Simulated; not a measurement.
# S8Na4As4, PBE: a self-consistent calculation at fixed positions

Program: an electronic-structure code (development build), plane waves with its own PAW datasets. The cell is disordered. It was generated, and needn't be a real material.

## Input

Lengths are in Å, energies in eV and positions fractional. Keys for the starting density, mixing and convergence are left out.

```yaml
crystal:
  lattice:
    - [7.513788, -1.477659, -0.750866]
    - [-0.710692, 6.874158, 0.966381]
    - [-0.565691, 0.476962, 8.339713]
  atoms:
    - { symbol: S, position: [0.31073, 0.357684, 0.734202] }
    - { symbol: S, position: [0.109223, 0.642318, 0.088616] }
    - { symbol: S, position: [0.49087, 0.141078, 0.62928] }
    - { symbol: S, position: [0.891783, 0.790843, 0.21224] }
    - { symbol: Na, position: [0.180199, 0.658479, 0.452356] }
    - { symbol: Na, position: [0.103771, 0.134763, 0.444983] }
    - { symbol: Na, position: [0.882676, 0.839369, 0.80205] }
    - { symbol: Na, position: [0.074748, 0.229184, 0.01916] }
    - { symbol: S, position: [0.430959, 0.574873, 0.232492] }
    - { symbol: S, position: [0.835187, 0.384431, 0.253015] }
    - { symbol: S, position: [0.486722, 0.273864, 0.115013] }
    - { symbol: S, position: [0.486894, 0.749905, 0.710879] }
    - { symbol: As, position: [0.666539, 0.005689, 0.431877] }
    - { symbol: As, position: [0.653254, 0.99261, 0.086607] }
    - { symbol: As, position: [0.710623, 0.363997, 0.862392] }
    - { symbol: As, position: [0.30963, 0.977535, 0.904475] }
kpoints:
  mp_grid: { grid: [3, 3, 3], shift: [0.5, 0.5, 0.5] }
magnetization:
  spin_polarized: false
scf:
  occupations: { method: fermi_dirac }
  lower_state_search: "off"
hamiltonian:
  pseudopotentials: { kind: paw }
  xc: pbe
basis:
  ecutwfc: 420
```

## Result

- Free energy: -32583.5942 eV per cell, -2036.4746 eV per atom (its zero depends on the PAW datasets)
- Energy extrapolated to zero smearing: -32583.4302 eV per cell
- Valence electrons: 144
- k-points at the start of the run: 14
- Spin: not polarised

Electrons near each atom are the smooth valence density's integral over a sphere (radii in Å: S 1.32, Na 1.40, As 1.40). The spheres may overlap, only waves up to 11 Å⁻¹ are summed, and the values aren't ionic charges.

| Atom | Electrons |
|---|---|
| S 1 | 5.08 |
| S 2 | 5.03 |
| S 3 | 5.03 |
| S 4 | 5.10 |
| Na 5 | 8.19 |
| Na 6 | 8.17 |
| Na 7 | 8.20 |
| Na 8 | 8.21 |
| S 9 | 4.95 |
| S 10 | 5.04 |
| S 11 | 4.99 |
| S 12 | 5.02 |
| As 13 | 13.58 |
| As 14 | 13.66 |
| As 15 | 13.56 |
| As 16 | 13.66 |

Long-wave Fourier components of the smooth valence density, as the integral over the cell of the density times exp(-iG·r), in electrons:

| h k l | d, Å | Re | Im |
|---|---|---|---|
| 0 0 1 | 8.141 | 19.8 | -0.81 |
| 1 0 0 | 7.280 | -11.2 | 9.33 |
| 0 1 0 | 6.568 | 26.9 | -8.57 |
| 1 0 -1 | 5.787 | -8.68 | 12.3 |
| 1 -1 0 | 5.730 | -15.7 | 3.49 |
| 0 1 1 | 5.559 | 4.39 | -7.78 |
| 1 -1 -1 | 5.304 | -23.9 | -21.8 |
| 1 0 1 | 5.126 | 3.95 | -2.24 |
| 0 1 -1 | 4.758 | -1.62 | -6.83 |
| 1 1 0 | 4.318 | -5.23 | 12.2 |
| 1 -1 1 | 4.242 | 17.5 | -10.2 |
| 0 0 2 | 4.071 | 12.6 | 16.7 |
| 1 1 1 | 3.866 | 11.7 | -8.73 |
| 1 1 -1 | 3.765 | -14.6 | -15.7 |

This state isn't known to be the ground state.
